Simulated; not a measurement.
# B4Er2C4Si, a composed functional: a self-consistent calculation at fixed positions

Program: an electronic-structure code (development build), plane waves with its own PAW datasets. The cell is a crystal's, with a point defect. It was generated, and needn't be a real material.

## Input

Lengths are in Å, energies in eV and positions fractional. Keys for the starting density, mixing and convergence are left out.

```yaml
crystal:
  lattice:
    - [5.617911, -0.085516, 0.147405]
    - [-0.085516, 5.528997, 0.008257]
    - [0.096922, 0.005429, 3.713473]
  atoms:
    - { symbol: B, position: [0.386647, 0.863752, 0.498163] }
    - { symbol: B, position: [0.139672, 0.380075, 0.520012] }
    - { symbol: B, position: [0.658814, 0.139932, 0.491704] }
    - { symbol: B, position: [0.857647, 0.627942, 0.520788] }
    - { symbol: Er, position: [0.004934, 0.999435, 0.993172] }
    - { symbol: Er, position: [0.487931, 0.480379, 0.98804] }
    - { symbol: C, position: [0.158774, 0.660055, 0.50369] }
    - { symbol: C, position: [0.341412, 0.15866, 0.463211] }
    - { symbol: C, position: [0.841168, 0.346652, 0.502502] }
    - { symbol: C, position: [0.665189, 0.82742, 0.48917] }
    - { symbol: Si, position: [0.520512, 0.975672, 0.983835] }
kpoints:
  mp_grid: { grid: [3, 3, 5], shift: [0.5, 0.0, 0.0] }
magnetization:
  spin_polarized: false
scf:
  occupations: { method: gaussian, width: 0.0358 }
  lower_state_search: "off"
hamiltonian:
  pseudopotentials: { kind: paw }
  xc: { exchange: { pbe: 0.7, rpw86: 0.3 }, correlation: pbesol }
basis:
  ecutwfc: 420
```

## Result

- Free energy: -26520.7330 eV per cell, -2410.9757 eV per atom (its zero depends on the PAW datasets)
- Energy extrapolated to zero smearing: -26520.7179 eV per cell
- Valence electrons: 76
- k-points at the start of the run: 23
- Spin: not polarised

Electrons near each atom are the smooth valence density's integral over a sphere (radii in Å: B 1.15, Er 1.40, C 1.06, Si 1.40). The spheres may overlap, only waves up to 11 Å⁻¹ are summed, and the values aren't ionic charges.

| Atom | Electrons |
|---|---|
| B 1 | 3.78 |
| B 2 | 3.47 |
| B 3 | 3.63 |
| B 4 | 3.59 |
| Er 5 | 20.13 |
| Er 6 | 20.18 |
| C 7 | 4.11 |
| C 8 | 4.02 |
| C 9 | 4.25 |
| C 10 | 4.24 |
| Si 11 | 4.16 |

Long-wave Fourier components of the smooth valence density, as its integral over the cell times exp(-iG·r), in electrons:

| h k l | d, Å | Re | Im |
|---|---|---|---|
| 1 0 0 | 5.610 | -2.65 | -1.16 |
| 0 1 0 | 5.527 | 2.17 | -1.59 |
| 1 -1 0 | 3.999 | 25.3 | -0.64 |
| 1 1 0 | 3.878 | 24.7 | 2.62 |
| 0 0 1 | 3.710 | 16.2 | 1.76 |
| 1 0 1 | 3.172 | -1.52 | -1.72 |
| 0 1 1 | 3.086 | 1.56 | -2.94 |
| 0 1 -1 | 3.074 | 2.10 | -0.74 |
| 1 0 -1 | 3.022 | -1.02 | -1.90 |
| 2 0 0 | 2.805 | 23.7 | 1.23 |
| 1 -1 1 | 2.768 | 31.1 | 0.25 |
| 0 2 0 | 2.764 | 23.6 | 3.64 |
| 1 1 1 | 2.735 | 30.6 | 4.38 |
| 1 -1 -1 | 2.674 | 30.7 | -2.24 |

This state isn't known to be the ground state.
